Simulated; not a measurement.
# Pb2Tl4Hf2S8, r2SCAN: a self-consistent calculation at fixed positions

Program: an electronic-structure code (development build), plane waves with its own PAW datasets. The cell is a known structure type with other elements put in, then strained and with its atoms displaced. It was generated, and needn't be a real material.

## Input

Lengths are in Å, energies in eV and positions fractional. Keys for the starting density, mixing and convergence are left out.

```yaml
crystal:
  lattice:
    - [0.032914, 7.975184, -0.046678]
    - [7.575586, -3.956612, 0.007782]
    - [2.18764, 0.045175, -6.221787]
  atoms:
    - { symbol: Pb, position: [0.623136, 0.999511, 0.746898] }
    - { symbol: Pb, position: [0.37731, 0.998921, 0.233733] }
    - { symbol: Tl, position: [0.620743, 0.507538, 0.747565] }
    - { symbol: Tl, position: [0.138905, 0.5037, 0.728335] }
    - { symbol: Tl, position: [0.379067, 0.490262, 0.232818] }
    - { symbol: Tl, position: [0.883, 0.493696, 0.278995] }
    - { symbol: Hf, position: [0.122412, 0.990436, 0.73644] }
    - { symbol: Hf, position: [0.866084, 0.002824, 0.24335] }
    - { symbol: S, position: [0.203811, 0.196819, 0.006645] }
    - { symbol: S, position: [0.003232, 0.798801, 0.529418] }
    - { symbol: S, position: [0.793643, 0.789818, 0.014636] }
    - { symbol: S, position: [0.981937, 0.186896, 0.528999] }
    - { symbol: S, position: [0.430588, 0.218691, 0.52381] }
    - { symbol: S, position: [0.251068, 0.778396, 0.972366] }
    - { symbol: S, position: [0.545553, 0.786931, 0.475095] }
    - { symbol: S, position: [0.767123, 0.210761, 0.02666] }
kpoints:
  mp_grid: { grid: [3, 3, 3], shift: [0.5, 0.0, 0.0] }
magnetization:
  spin_polarized: false
scf:
  occupations: { method: fermi_dirac, width: 0.0532 }
  lower_state_search: "off"
hamiltonian:
  pseudopotentials: { kind: paw }
  xc: r2scan
basis:
  ecutwfc: 500
```

## Result

- Free energy: -108404.2059 eV per cell, -6775.2629 eV per atom (its zero depends on the PAW datasets)
- Energy extrapolated to zero smearing: -108404.2059 eV per cell
- Valence electrons: 180
- k-points at the start of the run: 14
- Spin: not polarised

Electrons near each atom are the smooth valence density's integral over a sphere (radii in Å: Pb 1.40, Tl 1.40, Hf 1.40, S 1.32). The spheres may overlap, only waves up to 11 Å⁻¹ are summed, and the values aren't ionic charges.

| Atom | Electrons |
|---|---|
| Pb 1 | 11.96 |
| Pb 2 | 11.93 |
| Tl 3 | 11.22 |
| Tl 4 | 11.21 |
| Tl 5 | 11.23 |
| Tl 6 | 11.19 |
| Hf 7 | 24.06 |
| Hf 8 | 23.93 |
| S 9 | 5.41 |
| S 10 | 5.52 |
| S 11 | 5.41 |
| S 12 | 5.46 |
| S 13 | 5.44 |
| S 14 | 5.38 |
| S 15 | 5.42 |
| S 16 | 5.44 |

Long-wave Fourier components of the smooth valence density, as its integral over the cell times exp(-iG·r), in electrons:

| h k l | d, Å | Re | Im |
|---|---|---|---|
| 0 1 0 | 7.157 | 37.6 | 1.10 |
| 1 0 0 | 6.978 | 18.7 | -0.19 |
| 1 -1 0 | 6.955 | 20.0 | 2.44 |
| 0 0 1 | 6.217 | -2.37 | 1.32 |
| 0 1 1 | 5.735 | -1.68 | 0.12 |
| 1 0 1 | 5.100 | 17.4 | 1.85 |
| 1 -1 -1 | 5.030 | -20.4 | 1.08 |
| 1 -1 1 | 4.321 | 16.7 | 3.66 |
| 1 0 -1 | 4.288 | -20.2 | -1.21 |
| 1 1 0 | 4.101 | 16.0 | 1.98 |
| 1 -2 0 | 4.088 | 11.2 | 0.50 |
| 0 1 -1 | 4.069 | 4.49 | -0.20 |
| 1 1 1 | 4.005 | 17.1 | 4.74 |
| 2 -1 0 | 3.987 | -6.75 | -0.43 |

This state isn't known to be the ground state.
